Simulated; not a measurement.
# SiBi, r2SCAN: a self-consistent calculation at fixed positions

Program: an electronic-structure code (development build), plane waves with its own PAW datasets. The cell is a known structure type with other elements put in, at an estimated volume. It was generated, and needn't be a real material.

## Input

Lengths are in Å, energies in eV and positions fractional. Keys for the starting density, mixing and convergence are left out.

```yaml
crystal:
  lattice:
    - [0.0, 2.940817, 2.940817]
    - [2.940817, 0.0, 2.940817]
    - [2.940817, 2.940817, 0.0]
  atoms:
    - { symbol: Si, position: [0.0, 0.0, 0.0] }
    - { symbol: Bi, position: [0.5, 0.5, 0.5] }
kpoints:
  mp_grid: { grid: [5, 5, 5], shift: [0.0, 0.0, 0.0] }
magnetization:
  spin_polarized: false
scf:
  occupations: { method: fermi_dirac }
  lower_state_search: "off"
hamiltonian:
  pseudopotentials: { kind: paw }
  xc: r2scan
basis:
  ecutwfc: 500
```

## Result

- Free energy: -13049.1004 eV per cell, -6524.5502 eV per atom (its zero depends on the PAW datasets)
- Energy extrapolated to zero smearing: -13049.0836 eV per cell
- Valence electrons: 19
- k-points at the start of the run: 10
- Spin: not polarised

Electrons near each atom are the smooth valence density's integral over a sphere (radii in Å: Si 1.40, Bi 1.40). The spheres may overlap, only waves up to 11 Å⁻¹ are summed, and the values aren't ionic charges.

| Atom | Electrons |
|---|---|
| Si 1 | 3.03 |
| Bi 2 | 12.83 |

Long-wave Fourier components of the smooth valence density, as its integral over the cell times exp(-iG·r), in electrons:

| h k l | d, Å | Re | Im |
|---|---|---|---|
| 0 0 1 | 3.396 | -7.49 | 0.00 |
| 0 1 0 | 3.396 | -7.49 | 0.00 |
| 1 0 0 | 3.396 | -7.49 | 0.00 |
| 1 1 1 | 3.396 | -7.49 | 0.00 |
| 0 1 1 | 2.941 | 8.66 | 0.00 |
| 1 0 1 | 2.941 | 8.66 | 0.00 |
| 1 1 0 | 2.941 | 8.66 | 0.00 |
| 1 2 1 | 2.079 | 4.74 | 0.00 |
| 2 1 1 | 2.079 | 4.74 | 0.00 |
| 0 1 -1 | 2.079 | 4.74 | 0.00 |
| 1 0 -1 | 2.079 | 4.74 | 0.00 |
| 1 1 2 | 2.079 | 4.74 | 0.00 |
| 1 -1 0 | 2.079 | 4.74 | 0.00 |
| 0 1 2 | 1.773 | -3.54 | 0.00 |

This state isn't known to be the ground state.
